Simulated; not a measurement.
# Ba2Cr2S4, PBE: a self-consistent calculation at fixed positions

Program: an electronic-structure code (development build), plane waves with its own PAW datasets. The cell is strained, with displaced atoms. It was generated, and needn't be a real material.

## Input

Lengths are in Å, energies in eV and positions fractional. Keys for the starting density, mixing and convergence are left out.

```yaml
crystal:
  lattice:
    - [4.352689, -0.077394, 0.063271]
    - [-0.087091, 4.882776, 0.124709]
    - [0.140229, 0.245623, 9.507726]
  atoms:
    - { symbol: Ba, position: [0.313085, 0.696444, 0.278716] }
    - { symbol: Ba, position: [0.705504, 0.283251, 0.669809] }
    - { symbol: Cr, position: [0.703795, 0.229101, 0.119638] }
    - { symbol: Cr, position: [0.251419, 0.731627, 0.893266] }
    - { symbol: S, position: [0.744273, 0.76587, 0.046693] }
    - { symbol: S, position: [0.309635, 0.184096, 0.929357] }
    - { symbol: S, position: [0.804421, 0.236448, 0.339623] }
    - { symbol: S, position: [0.214729, 0.769201, 0.645402] }
kpoints:
  mp_grid: { grid: [4, 4, 2], shift: [0.0, 0.0, 0.0] }
magnetization:
  spin_polarized: false
scf:
  occupations: { method: fermi_dirac }
  lower_state_search: "off"
hamiltonian:
  pseudopotentials: { kind: paw }
  xc: pbe
basis:
  ecutwfc: 420
```

## Result

- Free energy: -22268.7149 eV per cell, -2783.5894 eV per atom (its zero depends on the PAW datasets)
- Energy extrapolated to zero smearing: -22268.4651 eV per cell
- Valence electrons: 72
- k-points at the start of the run: 20
- Spin: not polarised

Electrons near each atom are the smooth valence density's integral over a sphere (radii in Å: Ba 1.40, Cr 1.40, S 1.32). The spheres may overlap, only waves up to 11 Å⁻¹ are summed, and the values aren't ionic charges.

| Atom | Electrons |
|---|---|
| Ba 1 | 7.41 |
| Ba 2 | 7.37 |
| Cr 3 | 13.33 |
| Cr 4 | 13.20 |
| S 5 | 5.36 |
| S 6 | 5.37 |
| S 7 | 5.43 |
| S 8 | 5.31 |

Long-wave Fourier components of the smooth valence density, as its integral over the cell times exp(-iG·r), in electrons:

| h k l | d, Å | Re | Im |
|---|---|---|---|
| 0 0 1 | 9.495 | 18.3 | -1.29 |
| 0 1 0 | 4.875 | 0.00 | 0.15 |
| 0 0 2 | 4.747 | -2.36 | -2.71 |
| 0 1 1 | 4.432 | -6.11 | 2.24 |
| 1 0 0 | 4.349 | -6.49 | -0.15 |
| 0 1 -1 | 4.248 | 10.9 | 2.76 |
| 1 0 1 | 4.001 | 9.60 | 0.16 |
| 1 0 -1 | 3.909 | -17.4 | -3.46 |
| 0 1 2 | 3.494 | -12.0 | 0.01 |
| 0 1 -2 | 3.316 | 16.8 | 2.97 |
| 1 -1 0 | 3.306 | -26.8 | -1.12 |
| 1 0 2 | 3.257 | 22.3 | 2.64 |
| 1 1 0 | 3.188 | 26.0 | 4.69 |
| 0 0 3 | 3.165 | 3.40 | 5.67 |

This state isn't known to be the ground state.
